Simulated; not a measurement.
# Te2O4Dy4, PBE: a self-consistent calculation at fixed positions

Program: an electronic-structure code (development build), plane waves with its own PAW datasets. The cell is strained, with displaced atoms. It was generated, and needn't be a real material.

## Input

Lengths are in Å, energies in eV and positions fractional. Keys for the starting density, mixing and convergence are left out.

```yaml
crystal:
  lattice:
    - [0.093513, 8.061568, -0.037945]
    - [4.027477, 0.046756, -0.019991]
    - [2.068716, 2.068759, -6.245934]
  atoms:
    - { symbol: Te, position: [0.990093, 0.991093, 0.988833] }
    - { symbol: Te, position: [0.506418, 0.961406, 0.95987] }
    - { symbol: O, position: [0.116419, 0.747345, 0.503164] }
    - { symbol: O, position: [0.603532, 0.769589, 0.496337] }
    - { symbol: O, position: [0.325488, 0.221176, 0.522267] }
    - { symbol: O, position: [0.917213, 0.21103, 0.498421] }
    - { symbol: Dy, position: [0.176317, 0.32896, 0.279422] }
    - { symbol: Dy, position: [0.652533, 0.324662, 0.329345] }
    - { symbol: Dy, position: [0.336751, 0.644194, 0.690913] }
    - { symbol: Dy, position: [0.821306, 0.704663, 0.690749] }
kpoints:
  mp_grid: { grid: [3, 5, 3], shift: [0.0, 0.5, 0.0] }
magnetization:
  spin_polarized: false
scf:
  occupations: { method: fermi_dirac }
  lower_state_search: "off"
hamiltonian:
  pseudopotentials: { kind: paw }
  xc: pbe
basis:
  ecutwfc: 420
```

## Result

- Free energy: -58650.8749 eV per cell, -5865.0875 eV per atom (its zero depends on the PAW datasets)
- Energy extrapolated to zero smearing: -58649.4227 eV per cell
- Valence electrons: 136
- k-points at the start of the run: 23
- Spin: not polarised

Electrons near each atom are the smooth valence density's integral over a sphere (radii in Å: Te 1.40, O 0.95, Dy 1.40). The spheres may overlap, only waves up to 11 Å⁻¹ are summed, and the values aren't ionic charges.

| Atom | Electrons |
|---|---|
| Te 1 | 14.12 |
| Te 2 | 14.20 |
| O 3 | 5.57 |
| O 4 | 5.71 |
| O 5 | 5.62 |
| O 6 | 5.67 |
| Dy 7 | 17.93 |
| Dy 8 | 17.86 |
| Dy 9 | 17.98 |
| Dy 10 | 17.98 |

Long-wave Fourier components of the smooth valence density, as its integral over the cell times exp(-iG·r), in electrons:

| h k l | d, Å | Re | Im |
|---|---|---|---|
| 1 0 0 | 7.647 | -1.76 | -1.75 |
| 0 0 1 | 6.226 | -19.7 | 5.25 |
| 1 0 1 | 5.810 | -0.66 | -3.16 |
| 1 0 -1 | 4.219 | 4.27 | 2.48 |
| 2 0 1 | 3.845 | -16.3 | 3.22 |
| 0 1 1 | 3.842 | -19.5 | 6.44 |
| 2 0 0 | 3.824 | -5.54 | -1.99 |
| 0 1 0 | 3.820 | -1.64 | 3.27 |
| 1 1 1 | 3.604 | -3.57 | -2.16 |
| 1 -1 0 | 3.531 | 9.08 | 8.35 |
| 1 1 0 | 3.314 | -1.44 | 3.44 |
| 1 -1 -1 | 3.284 | 1.81 | 1.29 |
| 1 0 2 | 3.266 | -3.88 | -2.98 |
| 0 0 2 | 3.113 | -1.84 | 2.94 |

This state isn't known to be the ground state.
